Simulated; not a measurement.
# Ta2Al2O8, PBE with spin-orbit coupling: a self-consistent calculation at fixed positions

Program: an electronic-structure code (development build), plane waves with its own PAW datasets. The cell matches entry 2002498 of the Crystallography Open Database, at 1.045 times its volume per atom.

## Input

Lengths are in Å, energies in eV and positions fractional. Keys for the starting density, mixing and convergence are left out.

```yaml
crystal:
  lattice:
    - [0.0, 3.832077, 0.0]
    - [6.157608, -1.916039, 0.0]
    - [1.994182, 0.0, -6.23356]
  atoms:
    - { symbol: Ta, position: [0.1055, 0.211, 0.7673] }
    - { symbol: Ta, position: [0.8945, 0.789, 0.2327] }
    - { symbol: Al, position: [0.1996, 0.3992, 0.1824] }
    - { symbol: Al, position: [0.8004, 0.6008, 0.8176] }
    - { symbol: O, position: [0.141, 0.282, 0.474] }
    - { symbol: O, position: [0.859, 0.718, 0.526] }
    - { symbol: O, position: [0.262, 0.524, 0.86] }
    - { symbol: O, position: [0.738, 0.476, 0.14] }
    - { symbol: O, position: [0.058, 0.116, 0.134] }
    - { symbol: O, position: [0.942, 0.884, 0.866] }
    - { symbol: O, position: [0.64, 0.28, 0.8] }
    - { symbol: O, position: [0.36, 0.72, 0.2] }
kpoints:
  mp_grid: { grid: [5, 3, 3], shift: [0.0, 0.5, 0.5] }
magnetization:
  noncollinear: true
  spin_orbit: true
scf:
  occupations: { method: fermi_dirac }
hamiltonian:
  pseudopotentials: { kind: paw_fr }
  xc: pbe
basis:
  ecutwfc: 420
```

## Result

- Free energy: -25539.4240 eV per cell, -2128.2853 eV per atom (its zero depends on the PAW datasets)
- Energy extrapolated to zero smearing: -25539.4240 eV per cell
- Valence electrons: 80
- k-points at the start of the run: 23
- Spin: spinor wavefunctions, with every site's spin moment under 0.01 μB

Electrons near each atom are the smooth valence density's integral over a sphere (radii in Å: Ta 1.40, Al 1.40, O 0.95). The spheres may overlap, only waves up to 11 Å⁻¹ are summed, and the values aren't ionic charges.

| Atom | Electrons |
|---|---|
| Ta 1 | 11.88 |
| Ta 2 | 11.88 |
| Al 3 | 3.49 |
| Al 4 | 3.49 |
| O 5 | 5.81 |
| O 6 | 5.81 |
| O 7 | 5.81 |
| O 8 | 5.81 |
| O 9 | 5.82 |
| O 10 | 5.82 |
| O 11 | 5.84 |
| O 12 | 5.84 |

Long-wave Fourier components of the smooth valence density, as its integral over the cell times exp(-iG·r), in electrons:

| h k l | d, Å | Re | Im |
|---|---|---|---|
| 0 0 1 | 6.234 | 10.9 | 0.00 |
| 0 1 0 | 5.865 | -5.02 | 0.00 |
| 0 1 1 | 5.120 | 18.3 | 0.00 |
| 0 1 -1 | 3.740 | -16.0 | 0.00 |
| 1 0 0 | 3.643 | 21.2 | 0.00 |
| 1 -1 0 | 3.643 | 21.2 | 0.00 |
| 1 0 1 | 3.283 | 3.20 | 0.00 |
| 1 -1 -1 | 3.283 | 3.20 | 0.00 |
| 0 1 2 | 3.183 | 1.05 | 0.00 |
| 0 0 2 | 3.117 | -15.0 | 0.00 |
| 0 2 1 | 3.033 | 10.3 | 0.00 |
| 1 0 -1 | 3.023 | -5.02 | 0.00 |
| 1 -1 1 | 3.023 | -5.02 | 0.00 |
| 0 2 0 | 2.932 | -17.8 | 0.00 |

This state isn't known to be the ground state.
